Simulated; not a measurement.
# Er2Ir4, r2SCAN: a self-consistent calculation at fixed positions

Program: an electronic-structure code (development build), plane waves with its own PAW datasets. The cell matches entry 1524078 of the Crystallography Open Database, at 1.001 times its volume per atom.

## Input

Lengths are in Å, energies in eV and positions fractional. Keys for the starting density, mixing and convergence are left out.

```yaml
crystal:
  lattice:
    - [0.0, 3.745375, 3.745375]
    - [3.745375, 0.0, 3.745375]
    - [3.745375, 3.745375, 0.0]
  atoms:
    - { symbol: Er, position: [0.0, 0.0, 0.0] }
    - { symbol: Er, position: [0.25, 0.25, 0.25] }
    - { symbol: Ir, position: [0.625, 0.625, 0.625] }
    - { symbol: Ir, position: [0.125, 0.625, 0.625] }
    - { symbol: Ir, position: [0.625, 0.625, 0.125] }
    - { symbol: Ir, position: [0.625, 0.125, 0.625] }
kpoints:
  mp_grid: { grid: [4, 4, 4], shift: [0.0, 0.0, 0.0] }
magnetization:
  spin_polarized: false
scf:
  occupations: { method: fermi_dirac }
  lower_state_search: standard
hamiltonian:
  pseudopotentials: { kind: paw }
  xc: r2scan
basis:
  ecutwfc: 500
```

## Result

- Free energy: -71992.9251 eV per cell, -11998.8209 eV per atom (its zero depends on the PAW datasets)
- Energy extrapolated to zero smearing: -71992.5053 eV per cell
- Valence electrons: 112
- k-points at the start of the run: 36 (the crystal's symmetry wasn't imposed)
- Spin: not polarised

Electrons near each atom are the smooth valence density's integral over a sphere (radii in Å: Er 1.40, Ir 1.40). The spheres may overlap, only waves up to 11 Å⁻¹ are summed, and the values aren't ionic charges.

| Atom | Electrons |
|---|---|
| Er 1 | 20.07 |
| Er 2 | 20.07 |
| Ir 3 | 16.22 |
| Ir 4 | 16.22 |
| Ir 5 | 16.22 |
| Ir 6 | 16.22 |

Long-wave Fourier components of the smooth valence density, as its integral over the cell times exp(-iG·r), in electrons:

| h k l | d, Å | Re | Im |
|---|---|---|---|
| 0 0 1 | 4.325 | -0.86 | 0.86 |
| 0 1 0 | 4.325 | -0.86 | 0.86 |
| 1 0 0 | 4.325 | -0.86 | 0.86 |
| 1 1 1 | 4.325 | -0.86 | -0.86 |
| 0 1 -1 | 2.648 | 26.4 | 0.00 |
| 1 0 -1 | 2.648 | 26.4 | 0.00 |
| 1 1 2 | 2.648 | 26.4 | 0.00 |
| 1 -1 0 | 2.648 | 26.4 | 0.00 |
| 1 2 1 | 2.648 | 26.4 | 0.00 |
| 2 1 1 | 2.648 | 26.4 | 0.00 |
| 0 1 2 | 2.259 | 21.5 | 21.5 |
| 0 2 1 | 2.259 | 21.5 | 21.5 |
| 1 0 2 | 2.259 | 21.5 | 21.5 |
| 1 1 -1 | 2.259 | 21.5 | -21.5 |

This state isn't known to be the ground state.
